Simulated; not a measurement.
# Ge4Fe4, PBE: a self-consistent calculation at fixed positions

Program: an electronic-structure code (development build), plane waves with its own PAW datasets. The cell matches entry 1524803 of the Crystallography Open Database, at 0.984 times its volume per atom.

## Input

Lengths are in Å, energies in eV and positions fractional. Keys for the starting density, mixing and convergence are left out.

```yaml
crystal:
  lattice:
    - [4.663492, 0.0, 0.0]
    - [0.0, 4.663492, 0.0]
    - [0.0, 0.0, 4.663492]
  atoms:
    - { symbol: Ge, position: [0.842, 0.842, 0.842] }
    - { symbol: Ge, position: [0.658, 0.158, 0.342] }
    - { symbol: Ge, position: [0.342, 0.658, 0.158] }
    - { symbol: Ge, position: [0.158, 0.342, 0.658] }
    - { symbol: Fe, position: [0.135, 0.135, 0.135] }
    - { symbol: Fe, position: [0.365, 0.865, 0.635] }
    - { symbol: Fe, position: [0.635, 0.365, 0.865] }
    - { symbol: Fe, position: [0.865, 0.635, 0.365] }
kpoints:
  mp_grid: { grid: [4, 4, 4], shift: [0.0, 0.0, 0.0] }
magnetization:
  spin_polarized: false
scf:
  occupations: { method: gaussian, width: 0.0321 }
  lower_state_search: "off"
hamiltonian:
  pseudopotentials: { kind: paw }
  xc: pbe
basis:
  ecutwfc: 420
```

## Result

- Free energy: -35102.3694 eV per cell, -4387.7962 eV per atom (its zero depends on the PAW datasets)
- Energy extrapolated to zero smearing: -35102.3691 eV per cell
- Valence electrons: 120
- k-points at the start of the run: 11
- Spin: not polarised

Electrons near each atom are the smooth valence density's integral over a sphere (radii in Å: Ge 1.40, Fe 1.40). The spheres may overlap, only waves up to 11 Å⁻¹ are summed, and the values aren't ionic charges.

| Atom | Electrons |
|---|---|
| Ge 1 | 13.34 |
| Ge 2 | 13.34 |
| Ge 3 | 13.34 |
| Ge 4 | 13.34 |
| Fe 5 | 16.07 |
| Fe 6 | 16.07 |
| Fe 7 | 16.07 |
| Fe 8 | 16.07 |

Long-wave Fourier components of the smooth valence density, as its integral over the cell times exp(-iG·r), in electrons:

| h k l | d, Å | Re | Im |
|---|---|---|---|
| 0 1 1 | 3.298 | 0.00 | -5.44 |
| 0 1 -1 | 3.298 | 0.00 | -5.44 |
| 1 0 1 | 3.298 | 0.00 | -5.44 |
| 1 0 -1 | 3.298 | 0.00 | 5.44 |
| 1 1 0 | 3.298 | 0.00 | -5.44 |
| 1 -1 0 | 3.298 | 0.00 | -5.44 |
| 1 1 1 | 2.692 | 18.3 | -3.25 |
| 1 1 -1 | 2.692 | 18.3 | 3.25 |
| 1 -1 1 | 2.692 | 18.3 | 3.25 |
| 1 -1 -1 | 2.692 | 18.3 | -3.25 |
| 0 0 2 | 2.332 | -18.0 | 0.00 |
| 0 2 0 | 2.332 | -18.0 | 0.00 |
| 2 0 0 | 2.332 | -18.0 | 0.00 |
| 0 1 2 | 2.086 | 0.00 | -7.80 |

This state isn't known to be the ground state.
